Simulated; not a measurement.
# CrCaF6, PBE: a self-consistent calculation at fixed positions

Program: an electronic-structure code (development build), plane waves with its own PAW datasets. The cell is strained, with displaced atoms. It was generated, and needn't be a real material.

## Input

Lengths are in Å, energies in eV and positions fractional. Keys for the starting density, mixing and convergence are left out.

```yaml
crystal:
  lattice:
    - [2.52018, 4.529937, -0.0461]
    - [-2.734477, 4.653661, 0.098829]
    - [-0.056702, -3.034284, 4.635374]
  atoms:
    - { symbol: Cr, position: [0.933827, 0.019429, 0.998378] }
    - { symbol: Ca, position: [0.487133, 0.516512, 0.525395] }
    - { symbol: F, position: [0.224798, 0.653888, 0.757696] }
    - { symbol: F, position: [0.930095, 0.238722, 0.758529] }
    - { symbol: F, position: [0.675541, 0.90355, 0.757173] }
    - { symbol: F, position: [0.737003, 0.378855, 0.159664] }
    - { symbol: F, position: [0.081895, 0.762359, 0.288614] }
    - { symbol: F, position: [0.34648, 0.067384, 0.241347] }
kpoints:
  mp_grid: { grid: [4, 4, 4], shift: [0.5, 0.5, 0.5] }
magnetization:
  spin_polarized: false
scf:
  occupations: { method: fermi_dirac, width: 0.0622 }
  lower_state_search: "off"
hamiltonian:
  pseudopotentials: { kind: paw }
  xc: pbe
basis:
  ecutwfc: 420
```

## Result

- Free energy: -10047.9621 eV per cell, -1255.9953 eV per atom (its zero depends on the PAW datasets)
- Energy extrapolated to zero smearing: -10047.8762 eV per cell
- Valence electrons: 66
- k-points at the start of the run: 32
- Spin: not polarised

Electrons near each atom are the smooth valence density's integral over a sphere (radii in Å: Cr 1.40, Ca 1.40, F 0.96). The spheres may overlap, only waves up to 11 Å⁻¹ are summed, and the values aren't ionic charges.

| Atom | Electrons |
|---|---|
| Cr 1 | 15.55 |
| Ca 2 | 8.94 |
| F 3 | 6.72 |
| F 4 | 6.67 |
| F 5 | 6.92 |
| F 6 | 6.72 |
| F 7 | 6.69 |
| F 8 | 6.66 |

Long-wave Fourier components of the smooth valence density, as its integral over the cell times exp(-iG·r), in electrons:

| h k l | d, Å | Re | Im |
|---|---|---|---|
| 0 0 1 | 4.647 | 7.05 | 2.41 |
| 0 1 0 | 4.481 | 7.41 | 1.25 |
| 1 1 -1 | 4.346 | 8.31 | -1.91 |
| 1 0 0 | 4.201 | 8.22 | 3.60 |
| 1 1 0 | 3.849 | 21.5 | 2.51 |
| 1 0 -1 | 3.833 | 19.2 | 6.93 |
| 0 1 -1 | 3.775 | 17.1 | -4.26 |
| 0 1 1 | 2.863 | 10.1 | -6.14 |
| 1 1 -2 | 2.763 | 17.3 | 4.08 |
| 1 2 -1 | 2.697 | 6.21 | 1.57 |
| 1 0 1 | 2.693 | 7.56 | 8.45 |
| 1 -1 0 | 2.622 | 0.14 | 3.64 |
| 2 1 -1 | 2.590 | -9.24 | 7.04 |
| 1 0 -2 | 2.411 | -5.57 | 0.81 |

This state isn't known to be the ground state.
